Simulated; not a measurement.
# Au8Sr4Si8, PBEsol: a self-consistent calculation at fixed positions

Program: an electronic-structure code (development build), plane waves with its own PAW datasets. The cell is strained, with displaced atoms. It was generated, and needn't be a real material.

## Input

Lengths are in Å, energies in eV and positions fractional. Keys for the starting density, mixing and convergence are left out.

```yaml
crystal:
  lattice:
    - [-2.190758, 2.192513, 4.885139]
    - [6.455571, 2.079694, 4.883465]
    - [2.077939, 6.430845, -4.87054]
  atoms:
    - { symbol: Au, position: [0.973821, 0.12474, 0.61154] }
    - { symbol: Au, position: [0.489713, 0.628819, 0.619432] }
    - { symbol: Au, position: [0.489869, 0.148301, 0.127974] }
    - { symbol: Au, position: [0.98238, 0.639708, 0.11708] }
    - { symbol: Au, position: [0.011989, 0.371018, 0.86978] }
    - { symbol: Au, position: [0.507728, 0.879473, 0.864891] }
    - { symbol: Au, position: [0.477997, 0.392221, 0.378715] }
    - { symbol: Au, position: [0.994974, 0.875072, 0.391555] }
    - { symbol: Sr, position: [0.013659, 0.979404, 0.004487] }
    - { symbol: Sr, position: [0.50536, 0.496802, 0.010486] }
    - { symbol: Sr, position: [0.537609, 0.013014, 0.498842] }
    - { symbol: Sr, position: [0.011465, 0.488286, 0.486766] }
    - { symbol: Si, position: [0.887979, 0.188995, 0.3313] }
    - { symbol: Si, position: [0.37083, 0.678631, 0.329305] }
    - { symbol: Si, position: [0.378565, 0.171102, 0.828793] }
    - { symbol: Si, position: [0.855956, 0.679334, 0.822042] }
    - { symbol: Si, position: [0.098261, 0.327566, 0.159639] }
    - { symbol: Si, position: [0.678116, 0.806426, 0.169736] }
    - { symbol: Si, position: [0.688777, 0.287165, 0.695521] }
    - { symbol: Si, position: [0.154622, 0.827704, 0.693639] }
kpoints:
  mp_grid: { grid: [4, 3, 3], shift: [0.0, 0.0, 0.5] }
magnetization:
  spin_polarized: false
scf:
  occupations: { method: fermi_dirac }
  lower_state_search: "off"
hamiltonian:
  pseudopotentials: { kind: paw }
  xc: pbesol
basis:
  ecutwfc: 420
```

## Result

- Free energy: -123002.0048 eV per cell, -6150.1002 eV per atom (its zero depends on the PAW datasets)
- Energy extrapolated to zero smearing: -123001.8900 eV per cell
- Valence electrons: 224
- k-points at the start of the run: 19
- Spin: not polarised

Electrons near each atom are the smooth valence density's integral over a sphere (radii in Å: Au 1.40, Sr 1.40, Si 1.40). The spheres may overlap, only waves up to 11 Å⁻¹ are summed, and the values aren't ionic charges.

| Atom | Electrons |
|---|---|
| Au 1 | 18.52 |
| Au 2 | 18.21 |
| Au 3 | 18.16 |
| Au 4 | 18.48 |
| Au 5 | 18.34 |
| Au 6 | 18.41 |
| Au 7 | 18.20 |
| Au 8 | 18.23 |
| Sr 9 | 8.16 |
| Sr 10 | 8.16 |
| Sr 11 | 8.20 |
| Sr 12 | 8.17 |
| Si 13 | 3.76 |
| Si 14 | 3.85 |
| Si 15 | 3.77 |
| Si 16 | 3.84 |
| Si 17 | 3.77 |
| Si 18 | 4.16 |
| Si 19 | 4.07 |
| Si 20 | 3.93 |

Long-wave Fourier components of the smooth valence density, as its integral over the cell times exp(-iG·r), in electrons:

| h k l | d, Å | Re | Im |
|---|---|---|---|
| 0 1 0 | 7.903 | -0.76 | -0.06 |
| 0 0 1 | 7.877 | -2.86 | 0.68 |
| 0 1 1 | 6.026 | -2.55 | 4.26 |
| 1 0 0 | 5.231 | 1.40 | 2.23 |
| 0 1 -1 | 5.219 | -0.53 | -3.71 |
| 1 1 0 | 5.203 | 1.24 | 6.55 |
| 1 0 -1 | 5.200 | 1.06 | -0.63 |
| 1 1 -1 | 4.881 | -100 | -1.16 |
| 1 -1 -1 | 3.953 | 19.8 | -3.06 |
| 0 2 0 | 3.952 | 9.72 | 1.62 |
| 1 1 1 | 3.948 | 8.54 | -1.55 |
| 0 0 2 | 3.938 | 20.3 | 0.35 |
| 1 -1 0 | 3.830 | 4.68 | 3.51 |
| 1 0 1 | 3.825 | -1.54 | -0.95 |

This state isn't known to be the ground state.
